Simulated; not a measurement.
# Cs2Gd2S4, r2SCAN: a self-consistent calculation at fixed positions

Program: an electronic-structure code (development build), plane waves with its own PAW datasets. The cell is strained, with displaced atoms. It was generated, and needn't be a real material.

## Input

Lengths are in Å, energies in eV and positions fractional. Keys for the starting density, mixing and convergence are left out.

```yaml
crystal:
  lattice:
    - [5.841949, 3.429436, -0.312858]
    - [-2.078622, 3.656865, -0.005421]
    - [1.648126, 0.95822, 8.296917]
  atoms:
    - { symbol: Cs, position: [0.000813, 0.990103, 0.992995] }
    - { symbol: Cs, position: [0.501784, 0.482245, 0.989201] }
    - { symbol: Gd, position: [0.999661, 0.541816, 0.512366] }
    - { symbol: Gd, position: [0.506321, 0.031048, 0.479535] }
    - { symbol: S, position: [0.268009, 0.522827, 0.698395] }
    - { symbol: S, position: [0.73868, 0.975461, 0.703795] }
    - { symbol: S, position: [0.222591, 0.986425, 0.283951] }
    - { symbol: S, position: [0.737207, 0.466853, 0.319602] }
kpoints:
  mp_grid: { grid: [3, 4, 2], shift: [0.5, 0.0, 0.0] }
magnetization:
  spin_polarized: false
scf:
  occupations: { method: fermi_dirac }
  lower_state_search: standard
hamiltonian:
  pseudopotentials: { kind: paw }
  xc: r2scan
basis:
  ecutwfc: 500
```

## Result

- Free energy: -33686.0624 eV per cell, -4210.7578 eV per atom (its zero depends on the PAW datasets)
- Energy extrapolated to zero smearing: -33685.9000 eV per cell
- Valence electrons: 78
- k-points at the start of the run: 14
- Spin: not polarised

Electrons near each atom are the smooth valence density's integral over a sphere (radii in Å: Cs 1.40, Gd 1.40, S 1.32). The spheres may overlap, only waves up to 11 Å⁻¹ are summed, and the values aren't ionic charges.

| Atom | Electrons |
|---|---|
| Cs 1 | 6.72 |
| Cs 2 | 6.72 |
| Gd 3 | 15.73 |
| Gd 4 | 15.73 |
| S 5 | 5.34 |
| S 6 | 5.35 |
| S 7 | 5.31 |
| S 8 | 5.39 |

Long-wave Fourier components of the smooth valence density, as its integral over the cell times exp(-iG·r), in electrons:

| h k l | d, Å | Re | Im |
|---|---|---|---|
| 0 0 1 | 8.376 | -24.4 | 0.15 |
| 1 0 0 | 6.671 | -0.49 | 0.76 |
| 1 0 1 | 5.743 | -0.15 | 0.08 |
| 1 0 -1 | 4.816 | 0.48 | -2.91 |
| 0 1 0 | 4.206 | 0.28 | 1.35 |
| 0 0 2 | 4.188 | 22.1 | 2.50 |
| 1 0 2 | 3.872 | -1.27 | -3.49 |
| 0 1 -1 | 3.761 | 2.77 | 1.72 |
| 0 1 1 | 3.756 | -1.19 | -3.97 |
| 1 1 0 | 3.581 | -13.0 | 6.57 |
| 1 -1 0 | 3.535 | -15.1 | -5.68 |
| 1 1 1 | 3.411 | 17.2 | -5.59 |
| 1 -1 1 | 3.376 | 17.6 | 5.44 |
| 2 0 0 | 3.336 | 17.5 | -2.32 |

This state isn't known to be the ground state.
